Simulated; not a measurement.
# Sn4Cu4Gd3, r2SCAN: a self-consistent calculation at fixed positions

Program: an electronic-structure code (development build), plane waves with its own PAW datasets. The cell is strained, with displaced atoms. It was generated, and needn't be a real material.

## Input

Lengths are in Å, energies in eV and positions fractional. Keys for the starting density, mixing and convergence are left out.

```yaml
crystal:
  lattice:
    - [0.016263, -0.040864, 4.42202]
    - [-0.008508, -6.837931, 0.063443]
    - [7.244123, 3.448424, -2.215948]
  atoms:
    - { symbol: Sn, position: [0.477107, 0.797241, 0.989578] }
    - { symbol: Sn, position: [0.460465, 0.221114, 0.009236] }
    - { symbol: Cu, position: [0.364138, 0.155821, 0.655208] }
    - { symbol: Cu, position: [0.67265, 0.826031, 0.324879] }
    - { symbol: Cu, position: [0.30596, 0.524335, 0.667538] }
    - { symbol: Cu, position: [0.655531, 0.476236, 0.339126] }
    - { symbol: Gd, position: [0.99819, 0.52277, 0.023787] }
    - { symbol: Gd, position: [0.108692, 0.109528, 0.245843] }
    - { symbol: Gd, position: [0.854004, 0.819892, 0.704415] }
    - { symbol: Sn, position: [0.223618, 0.708377, 0.428718] }
    - { symbol: Sn, position: [0.792152, 0.2769, 0.558] }
kpoints:
  mp_grid: { grid: [4, 3, 3], shift: [0.5, 0.5, 0.5] }
magnetization:
  spin_polarized: false
scf:
  occupations: { method: fermi_dirac }
  lower_state_search: standard
hamiltonian:
  pseudopotentials: { kind: paw }
  xc: r2scan
basis:
  ecutwfc: 500
```

## Result

- Free energy: -78698.8394 eV per cell, -7154.4399 eV per atom (its zero depends on the PAW datasets)
- Energy extrapolated to zero smearing: -78698.6108 eV per cell
- Valence electrons: 186
- k-points at the start of the run: 18
- Spin: not polarised

Electrons near each atom are the smooth valence density's integral over a sphere (radii in Å: Sn 1.40, Cu 1.40, Gd 1.40). The spheres may overlap, only waves up to 11 Å⁻¹ are summed, and the values aren't ionic charges.

| Atom | Electrons |
|---|---|
| Sn 1 | 12.61 |
| Sn 2 | 12.55 |
| Cu 3 | 18.60 |
| Cu 4 | 18.69 |
| Cu 5 | 18.77 |
| Cu 6 | 18.82 |
| Gd 7 | 15.95 |
| Gd 8 | 15.88 |
| Gd 9 | 15.92 |
| Sn 10 | 12.61 |
| Sn 11 | 12.50 |

Long-wave Fourier components of the smooth valence density, as the integral over the cell of the density times exp(-iG·r), in electrons:

| h k l | d, Å | Re | Im |
|---|---|---|---|
| 0 0 1 | 7.248 | -23.0 | -4.67 |
| 0 1 -1 | 6.190 | -4.08 | 1.49 |
| 0 1 0 | 6.178 | -13.2 | 6.92 |
| 1 0 0 | 4.238 | -17.7 | -1.63 |
| 1 0 -1 | 4.220 | -17.8 | -2.84 |
| 0 1 -2 | 3.951 | 12.6 | -1.70 |
| 0 1 1 | 3.941 | 10.1 | -2.06 |
| 1 1 -1 | 3.744 | 16.3 | 3.85 |
| 1 -1 0 | 3.682 | 12.6 | -4.56 |
| 0 0 2 | 3.624 | -8.84 | -10.9 |
| 0 2 -1 | 3.418 | -2.37 | 6.62 |
| 1 1 0 | 3.333 | -15.9 | 3.61 |
| 1 1 -2 | 3.320 | -21.8 | -11.6 |
| 1 -1 1 | 3.293 | -12.1 | -6.99 |

This state isn't known to be the ground state. Spin polarisation was switched off, and a magnetic state may lie much lower.
